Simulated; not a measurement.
# As2Rb2H4O8, PBE: a self-consistent calculation at fixed positions

Program: an electronic-structure code (development build), plane waves with its own PAW datasets. The cell is a known structure type with other elements put in, at an estimated volume. It was generated, and needn't be a real material.

## Input

Lengths are in Å, energies in eV and positions fractional. Keys for the starting density, mixing and convergence are left out.

```yaml
crystal:
  lattice:
    - [0.0, 5.548819, 3.9331]
    - [0.0, -5.548819, 3.9331]
    - [5.75522, 0.0, -3.9331]
  atoms:
    - { symbol: As, position: [0.0, 0.0, 0.0] }
    - { symbol: As, position: [0.75, 0.25, 0.5] }
    - { symbol: Rb, position: [0.4877, 0.4877, 0.0] }
    - { symbol: Rb, position: [0.2377, 0.7377, 0.5] }
    - { symbol: H, position: [0.0057, 0.6463, 0.9194] }
    - { symbol: H, position: [0.7269, 0.0863, 0.0806] }
    - { symbol: H, position: [0.8363, 0.9769, 0.5806] }
    - { symbol: H, position: [0.3963, 0.2557, 0.4194] }
    - { symbol: O, position: [0.2167, 0.2729, 0.2388] }
    - { symbol: O, position: [0.0341, 0.9779, 0.7612] }
    - { symbol: O, position: [0.7279, 0.2841, 0.2612] }
    - { symbol: O, position: [0.0229, 0.4667, 0.7388] }
    - { symbol: O, position: [0.0244, 0.7852, 0.0554] }
    - { symbol: O, position: [0.7298, 0.969, 0.9446] }
    - { symbol: O, position: [0.719, 0.9798, 0.4446] }
    - { symbol: O, position: [0.5352, 0.2744, 0.5554] }
kpoints:
  mp_grid: { grid: [3, 3, 3], shift: [0.0, 0.0, 0.5] }
magnetization:
  spin_polarized: false
scf:
  occupations: { method: fermi_dirac }
  lower_state_search: "off"
hamiltonian:
  pseudopotentials: { kind: paw }
  xc: pbe
basis:
  ecutwfc: 420
```

## Result

- Free energy: -20851.5041 eV per cell, -1303.2190 eV per atom (its zero depends on the PAW datasets)
- Energy extrapolated to zero smearing: -20851.5041 eV per cell
- Valence electrons: 100
- k-points at the start of the run: 8
- Spin: not polarised

Electrons near each atom are the smooth valence density's integral over a sphere (radii in Å: As 1.40, Rb 1.40, H 0.66, O 0.95). The spheres may overlap, only waves up to 11 Å⁻¹ are summed, and the values aren't ionic charges.

| Atom | Electrons |
|---|---|
| As 1 | 16.72 |
| As 2 | 16.72 |
| Rb 3 | 7.44 |
| Rb 4 | 7.44 |
| H 5 | 0.93 |
| H 6 | 0.93 |
| H 7 | 0.93 |
| H 8 | 0.93 |
| O 9 | 5.73 |
| O 10 | 5.73 |
| O 11 | 5.73 |
| O 12 | 5.73 |
| O 13 | 5.94 |
| O 14 | 5.94 |
| O 15 | 5.94 |
| O 16 | 5.94 |

Long-wave Fourier components of the smooth valence density, as its integral over the cell times exp(-iG·r), in electrons:

| h k l | d, Å | Re | Im |
|---|---|---|---|
| 0 1 0 | 5.605 | 15.7 | -16.8 |
| 0 1 -1 | 5.605 | 16.8 | 15.7 |
| 1 0 0 | 5.605 | 16.8 | 15.7 |
| 1 0 -1 | 5.605 | 15.7 | -16.8 |
| 1 -1 1 | 3.995 | 35.2 | 0.00 |
| 1 -1 -1 | 3.995 | 35.2 | 0.00 |
| 0 1 1 | 3.293 | 1.32 | 16.0 |
| 0 1 -2 | 3.293 | 16.0 | -1.32 |
| 1 0 1 | 3.293 | 16.0 | -1.32 |
| 1 0 -2 | 3.293 | 1.32 | 16.0 |
| 1 1 0 | 3.247 | 29.6 | 19.6 |
| 1 1 -2 | 3.247 | 29.6 | 19.6 |
| 1 -2 0 | 3.214 | 16.2 | -0.12 |
| 1 -2 1 | 3.214 | 0.12 | 16.2 |

This state isn't known to be the ground state.
